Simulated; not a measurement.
# Er4Au4Si4, a composed functional: a self-consistent calculation at fixed positions

Program: an electronic-structure code (development build), plane waves with its own PAW datasets. The cell is a known structure type with other elements put in, then strained and with its atoms displaced. It was generated, and needn't be a real material.

## Input

Lengths are in Å, energies in eV and positions fractional. Keys for the starting density, mixing and convergence are left out.

```yaml
crystal:
  lattice:
    - [6.867195, 0.018028, -0.056307]
    - [0.011061, 4.225501, 0.053805]
    - [-0.060938, 0.094909, 7.425361]
  atoms:
    - { symbol: Er, position: [0.994609, 0.269809, 0.682712] }
    - { symbol: Er, position: [0.47899, 0.784414, 0.194987] }
    - { symbol: Er, position: [0.494763, 0.192153, 0.798942] }
    - { symbol: Er, position: [0.003171, 0.720422, 0.29027] }
    - { symbol: Au, position: [0.144694, 0.26359, 0.07699] }
    - { symbol: Au, position: [0.349602, 0.725072, 0.564397] }
    - { symbol: Au, position: [0.660953, 0.274082, 0.423437] }
    - { symbol: Au, position: [0.834958, 0.756544, 0.91816] }
    - { symbol: Si, position: [0.260272, 0.252085, 0.338621] }
    - { symbol: Si, position: [0.246397, 0.765445, 0.838105] }
    - { symbol: Si, position: [0.792442, 0.274038, 0.183319] }
    - { symbol: Si, position: [0.720577, 0.776463, 0.67186] }
kpoints:
  mp_grid: { grid: [3, 4, 3], shift: [0.5, 0.5, 0.0] }
magnetization:
  spin_polarized: false
scf:
  occupations: { method: fermi_dirac, width: 0.0495 }
  lower_state_search: standard
hamiltonian:
  pseudopotentials: { kind: paw }
  xc: { exchange: r2scan, correlation: pbesol }
basis:
  ecutwfc: 500
```

## Result

- Free energy: -103706.6544 eV per cell, -8642.2212 eV per atom (its zero depends on the PAW datasets)
- Energy extrapolated to zero smearing: -103706.3779 eV per cell
- Valence electrons: 180
- k-points at the start of the run: 18
- Spin: not polarised

Electrons near each atom are the smooth valence density's integral over a sphere (radii in Å: Er 1.40, Au 1.40, Si 1.40). The spheres may overlap, only waves up to 11 Å⁻¹ are summed, and the values aren't ionic charges.

| Atom | Electrons |
|---|---|
| Er 1 | 20.11 |
| Er 2 | 20.13 |
| Er 3 | 20.28 |
| Er 4 | 20.32 |
| Au 5 | 18.33 |
| Au 6 | 18.26 |
| Au 7 | 18.33 |
| Au 8 | 18.32 |
| Si 9 | 4.18 |
| Si 10 | 3.91 |
| Si 11 | 4.41 |
| Si 12 | 4.55 |

Long-wave Fourier components of the smooth valence density, as its integral over the cell times exp(-iG·r), in electrons:

| h k l | d, Å | Re | Im |
|---|---|---|---|
| 0 0 1 | 7.423 | -1.49 | -1.72 |
| 1 0 0 | 6.866 | 0.40 | -1.30 |
| 1 0 -1 | 5.082 | 12.0 | 2.02 |
| 1 0 1 | 5.000 | 4.25 | -3.30 |
| 0 1 0 | 4.224 | -0.36 | 0.63 |
| 0 1 1 | 3.712 | 36.8 | 8.28 |
| 0 0 2 | 3.711 | -23.2 | -3.07 |
| 0 1 -1 | 3.632 | -21.4 | -1.83 |
| 1 1 0 | 3.607 | -10.2 | -2.93 |
| 1 -1 0 | 3.589 | -14.8 | 4.07 |
| 2 0 0 | 3.433 | 37.1 | 5.46 |
| 1 0 -2 | 3.288 | 28.6 | 4.83 |
| 1 -1 -1 | 3.270 | 32.0 | -3.79 |
| 1 1 1 | 3.261 | -39.1 | -2.57 |

This state isn't known to be the ground state.
